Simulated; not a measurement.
# TiC6N6, a composed functional: a self-consistent calculation at fixed positions

Program: an electronic-structure code (development build), plane waves with its own PAW datasets. The system is an isolated atom, molecule or cluster in a periodic box.

## Input

Lengths are in Å, energies in eV and positions fractional. Keys for the starting density, mixing and convergence are left out.

```yaml
crystal:
  lattice:
    - [16.696825, 0.0, 0.0]
    - [0.0, 16.696825, 0.0]
    - [0.0, 0.0, 16.696825]
  atoms:
    - { symbol: Ti, position: [0.5, 0.5, 0.5], spin: 1 }
    - { symbol: C, position: [0.642866527, 0.5, 0.5] }
    - { symbol: "N", position: [0.712340813, 0.5, 0.5] }
    - { symbol: C, position: [0.5, 0.642866527, 0.5] }
    - { symbol: "N", position: [0.5, 0.712340813, 0.5] }
    - { symbol: C, position: [0.357133473, 0.5, 0.5] }
    - { symbol: "N", position: [0.287659187, 0.5, 0.5] }
    - { symbol: C, position: [0.5, 0.357133473, 0.5] }
    - { symbol: "N", position: [0.5, 0.287659187, 0.5] }
    - { symbol: C, position: [0.5, 0.5, 0.642866527] }
    - { symbol: "N", position: [0.5, 0.5, 0.712340813] }
    - { symbol: C, position: [0.5, 0.5, 0.357133473] }
    - { symbol: "N", position: [0.5, 0.5, 0.287659187] }
kpoints:
  mp_grid: { grid: [1, 1, 1], shift: [0.0, 0.0, 0.0] }
magnetization:
  spin_polarized: true
scf:
  occupations: { method: fermi_dirac }
hamiltonian:
  pseudopotentials: { kind: paw }
  xc: { exchange: { b88: 0.48, rpw86: 0.52 }, correlation: pbesol }
basis:
  ecutwfc: 420
```

## Result

- Free energy: -6353.7640 eV per cell, -488.7511 eV per atom (its zero depends on the PAW datasets)
- Energy extrapolated to zero smearing: -6353.5890 eV per cell
- Valence electrons: 66
- k-points at the start of the run: 1
- Spin: collinear
- Total spin moment of the cell: about 1.6 μB

Electrons near each atom are the smooth valence density's integral over a sphere (radii in Å: Ti 1.40, C 1.06, N 1.02). The spheres may overlap, only waves up to 11 Å⁻¹ are summed, and the values aren't ionic charges. The spin moments are the program's own, from other spheres that don't overlap.

| Atom | Electrons | Spin moment, μB |
|---|---|---|
| Ti 1 | 10.37 | -0.06 |
| C 2 | 4.49 | 0.03 |
| N 3 | 5.14 | 0.07 |
| C 4 | 4.49 | 0.03 |
| N 5 | 5.14 | 0.07 |
| C 6 | 4.49 | 0.03 |
| N 7 | 5.14 | 0.07 |
| C 8 | 4.49 | 0.03 |
| N 9 | 5.14 | 0.07 |
| C 10 | 4.49 | 0.03 |
| N 11 | 5.14 | 0.07 |
| C 12 | 4.49 | 0.03 |
| N 13 | 5.14 | 0.07 |

Long-wave Fourier components of the smooth valence density, as its integral over the cell times exp(-iG·r), in electrons:

| h k l | d, Å | Re | Im |
|---|---|---|---|
| 0 0 1 | 16.697 | -54.2 | 0.00 |
| 0 1 0 | 16.697 | -54.2 | 0.00 |
| 1 0 0 | 16.697 | -54.2 | 0.00 |
| 0 1 1 | 11.806 | 42.7 | 0.00 |
| 0 1 -1 | 11.806 | 42.7 | 0.00 |
| 1 0 1 | 11.806 | 42.7 | 0.00 |
| 1 0 -1 | 11.806 | 42.7 | 0.00 |
| 1 1 0 | 11.806 | 42.7 | 0.00 |
| 1 -1 0 | 11.806 | 42.7 | 0.00 |
| 1 1 1 | 9.640 | -31.6 | 0.00 |
| 1 1 -1 | 9.640 | -31.6 | 0.00 |
| 1 -1 1 | 9.640 | -31.6 | 0.00 |
| 1 -1 -1 | 9.640 | -31.6 | 0.00 |
| 0 0 2 | 8.348 | 34.4 | 0.00 |

This state isn't known to be the ground state.
